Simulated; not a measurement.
# Cs2O4B8C2, a composed functional: a self-consistent calculation at fixed positions

Program: an electronic-structure code (development build), plane waves with its own PAW datasets. The cell is a known structure type with other elements put in, at an estimated volume. It was generated, and needn't be a real material.

## Input

Lengths are in Å, energies in eV and positions fractional. Keys for the starting density, mixing and convergence are left out.

```yaml
crystal:
  lattice:
    - [5.275253, 0.0, 0.0]
    - [2.520079, 6.740262, 0.0]
    - [0.309335, 3.569114, 6.321441]
  atoms:
    - { symbol: Cs, position: [0.20754, 0.09586, 0.69693] }
    - { symbol: Cs, position: [0.79246, 0.90414, 0.30307] }
    - { symbol: O, position: [0.7303, 0.4635, 0.3679] }
    - { symbol: O, position: [0.2697, 0.5365, 0.6321] }
    - { symbol: O, position: [0.3808, 0.7467, 0.1655] }
    - { symbol: O, position: [0.6192, 0.2533, 0.8345] }
    - { symbol: B, position: [0.507, 0.5414, 0.26] }
    - { symbol: B, position: [0.493, 0.4586, 0.74] }
    - { symbol: B, position: [0.4247, 0.394, 0.2549] }
    - { symbol: B, position: [0.5753, 0.606, 0.7451] }
    - { symbol: B, position: [0.1538, 0.2877, 0.1397] }
    - { symbol: B, position: [0.8462, 0.7123, 0.8603] }
    - { symbol: B, position: [0.9518, 0.3208, 0.0206] }
    - { symbol: B, position: [0.0482, 0.6792, 0.9794] }
    - { symbol: C, position: [0.1993, 0.4652, 0.1196] }
    - { symbol: C, position: [0.8007, 0.5348, 0.8804] }
kpoints:
  mp_grid: { grid: [4, 3, 3], shift: [0.0, 0.0, 0.5] }
magnetization:
  spin_polarized: false
scf:
  occupations: { method: gaussian, width: 0.2244 }
  lower_state_search: "off"
hamiltonian:
  pseudopotentials: { kind: paw }
  xc: { exchange: r2scan, correlation: pbe }
basis:
  ecutwfc: 500
```

## Result

- Free energy: -15374.2993 eV per cell, -960.8937 eV per atom (its zero depends on the PAW datasets)
- Energy extrapolated to zero smearing: -15374.2030 eV per cell
- Valence electrons: 74
- k-points at the start of the run: 19
- Spin: not polarised

Electrons near each atom are the smooth valence density's integral over a sphere (radii in Å: Cs 1.40, O 0.95, B 1.15, C 1.06). The spheres may overlap, only waves up to 11 Å⁻¹ are summed, and the values aren't ionic charges.

| Atom | Electrons |
|---|---|
| Cs 1 | 6.70 |
| Cs 2 | 6.70 |
| O 3 | 5.91 |
| O 4 | 5.91 |
| O 5 | 5.94 |
| O 6 | 5.94 |
| B 7 | 6.71 |
| B 8 | 6.71 |
| B 9 | 3.80 |
| B 10 | 3.80 |
| B 11 | 4.02 |
| B 12 | 4.02 |
| B 13 | 3.94 |
| B 14 | 3.94 |
| C 15 | 5.06 |
| C 16 | 5.06 |

Long-wave Fourier components of the smooth valence density, as its integral over the cell times exp(-iG·r), in electrons:

| h k l | d, Å | Re | Im |
|---|---|---|---|
| 0 0 1 | 6.321 | 6.67 | 0.00 |
| 0 1 1 | 6.025 | 4.53 | 0.00 |
| 0 1 0 | 5.869 | -19.3 | 0.00 |
| 1 0 0 | 4.885 | -5.52 | 0.00 |
| 1 1 0 | 4.727 | 5.55 | 0.00 |
| 1 1 1 | 4.344 | -4.19 | 0.00 |
| 1 0 -1 | 4.181 | 0.43 | 0.00 |
| 0 1 2 | 3.624 | 2.57 | 0.00 |
| 1 0 1 | 3.612 | 4.21 | 0.00 |
| 0 1 -1 | 3.523 | -7.64 | 0.00 |
| 1 -1 -1 | 3.412 | -15.9 | 0.00 |
| 1 1 -1 | 3.399 | -0.61 | 0.00 |
| 1 2 1 | 3.382 | 23.7 | 0.00 |
| 0 2 1 | 3.369 | 2.23 | 0.00 |

This state isn't known to be the ground state.
